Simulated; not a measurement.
# HoSi2Os2, PBE: a self-consistent calculation at fixed positions

Program: an electronic-structure code (development build), plane waves with its own PAW datasets. The cell is a known structure type with other elements put in, then strained and with its atoms displaced. It was generated, and needn't be a real material.

## Input

Lengths are in Å, energies in eV and positions fractional. Keys for the starting density, mixing and convergence are left out.

```yaml
crystal:
  lattice:
    - [-0.010205, 4.153978, -0.010709]
    - [4.140663, -0.010205, -0.015974]
    - [2.083911, 2.084411, -4.845992]
  atoms:
    - { symbol: Ho, position: [0.969352, 0.966646, 0.068223] }
    - { symbol: Si, position: [0.367775, 0.385875, 0.286824] }
    - { symbol: Si, position: [0.640955, 0.663588, 0.743642] }
    - { symbol: Os, position: [0.757188, 0.217747, 0.491083] }
    - { symbol: Os, position: [0.280854, 0.810798, 0.478243] }
kpoints:
  mp_grid: { grid: [5, 5, 4], shift: [0.5, 0.5, 0.0] }
magnetization:
  spin_polarized: false
scf:
  occupations: { method: fermi_dirac }
  lower_state_search: "off"
hamiltonian:
  pseudopotentials: { kind: paw }
  xc: pbe
basis:
  ecutwfc: 420
```

## Result

- Free energy: -35358.9876 eV per cell, -7071.7975 eV per atom (its zero depends on the PAW datasets)
- Energy extrapolated to zero smearing: -35358.6348 eV per cell
- Valence electrons: 61
- k-points at the start of the run: 51
- Spin: not polarised

Electrons near each atom are the smooth valence density's integral over a sphere (radii in Å: Ho 1.40, Si 1.40, Os 1.40). The spheres may overlap, only waves up to 11 Å⁻¹ are summed, and the values aren't ionic charges.

| Atom | Electrons |
|---|---|
| Ho 1 | 19.07 |
| Si 2 | 4.56 |
| Si 3 | 4.12 |
| Os 4 | 15.41 |
| Os 5 | 15.37 |

Long-wave Fourier components of the smooth valence density, as its integral over the cell times exp(-iG·r), in electrons:

| h k l | d, Å | Re | Im |
|---|---|---|---|
| 0 0 1 | 4.832 | -10.4 | -9.63 |
| 1 0 1 | 3.824 | 13.6 | -3.38 |
| 0 1 1 | 3.817 | 7.26 | -2.82 |
| 1 0 0 | 3.809 | 11.3 | 3.27 |
| 0 1 0 | 3.795 | 19.4 | 3.03 |
| 1 -1 0 | 2.940 | -2.03 | 0.61 |
| 1 1 1 | 2.925 | -1.45 | 0.94 |
| 0 1 2 | 2.552 | 13.7 | -7.24 |
| 1 0 2 | 2.552 | 10.6 | -7.60 |
| 1 0 -1 | 2.539 | 12.4 | 6.62 |
| 0 1 -1 | 2.533 | 5.79 | 7.94 |
| 1 -1 -1 | 2.514 | 25.1 | 2.83 |
| 1 1 2 | 2.513 | 24.6 | -5.34 |
| 1 -1 1 | 2.510 | 24.6 | -4.19 |

This state isn't known to be the ground state.
